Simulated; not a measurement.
# Pb2Cs2I4Br2, PBE: a self-consistent calculation at fixed positions

Program: an electronic-structure code (development build), plane waves with its own PAW datasets. The cell is a slab in vacuum. It was generated, and needn't be a real material.

## Input

Lengths are in Å, energies in eV and positions fractional. Keys for the starting density, mixing and convergence are left out.

```yaml
crystal:
  lattice:
    - [15.839276, 0.0, 0.0]
    - [0.135825, -5.936237, 0.0]
    - [0.0, 0.0, 18.193433]
  atoms:
    - { symbol: Pb, position: [0.008532, 0.965554, 0.21098] }
    - { symbol: Pb, position: [0.504264, 0.940139, 0.21121] }
    - { symbol: Cs, position: [0.234298, 0.282708, 0.205602] }
    - { symbol: Cs, position: [0.773084, 0.602498, 0.219782] }
    - { symbol: I, position: [0.147942, 0.044426, 0.069568] }
    - { symbol: I, position: [0.652831, 0.978698, 0.088896] }
    - { symbol: I, position: [0.833817, 0.003135, 0.059107] }
    - { symbol: I, position: [0.379066, 0.990639, 0.063898] }
    - { symbol: Br, position: [0.003024, 0.457227, 0.230498] }
    - { symbol: Br, position: [0.503138, 0.541459, 0.195533] }
kpoints:
  mp_grid: { grid: [2, 3, 1], shift: [0.0, 0.5, 0.0] }
magnetization:
  spin_polarized: false
scf:
  occupations: { method: fermi_dirac }
  lower_state_search: "off"
hamiltonian:
  pseudopotentials: { kind: paw }
  xc: pbe
basis:
  ecutwfc: 420
```

## Result

- Free energy: -70777.5956 eV per cell, -7077.7596 eV per atom (its zero depends on the PAW datasets)
- Energy extrapolated to zero smearing: -70777.5166 eV per cell
- Valence electrons: 128
- k-points at the start of the run: 4
- Spin: not polarised

Electrons near each atom are the smooth valence density's integral over a sphere (radii in Å: Pb 1.40, Cs 1.40, I 1.40, Br 1.40). The spheres may overlap, only waves up to 11 Å⁻¹ are summed, and the values aren't ionic charges.

| Atom | Electrons |
|---|---|
| Pb 1 | 11.81 |
| Pb 2 | 12.01 |
| Cs 3 | 6.70 |
| Cs 4 | 6.67 |
| I 5 | 15.06 |
| I 6 | 15.05 |
| I 7 | 15.04 |
| I 8 | 15.03 |
| Br 9 | 6.06 |
| Br 10 | 6.20 |

Long-wave Fourier components of the smooth valence density, as its integral over the cell times exp(-iG·r), in electrons:

| h k l | d, Å | Re | Im |
|---|---|---|---|
| 0 0 1 | 18.193 | 74.6 | -84.9 |
| 1 0 0 | 15.835 | -1.24 | 2.72 |
| 1 0 1 | 11.944 | -1.33 | 1.75 |
| 1 0 -1 | 11.944 | -5.32 | 1.28 |
| 0 0 2 | 9.097 | -7.03 | -73.8 |
| 2 0 0 | 7.918 | 6.61 | -2.25 |
| 1 0 2 | 7.888 | -0.79 | 5.17 |
| 1 0 -2 | 7.888 | -4.80 | -5.58 |
| 2 0 1 | 7.260 | -14.1 | -14.6 |
| 2 0 -1 | 7.260 | -4.60 | 15.5 |
| 0 0 3 | 6.064 | -16.9 | -20.8 |
| 2 0 2 | 5.972 | -33.8 | 8.21 |
| 2 0 -2 | 5.972 | -23.7 | 3.72 |
| 0 1 0 | 5.936 | 62.4 | 2.57 |

This state isn't known to be the ground state.
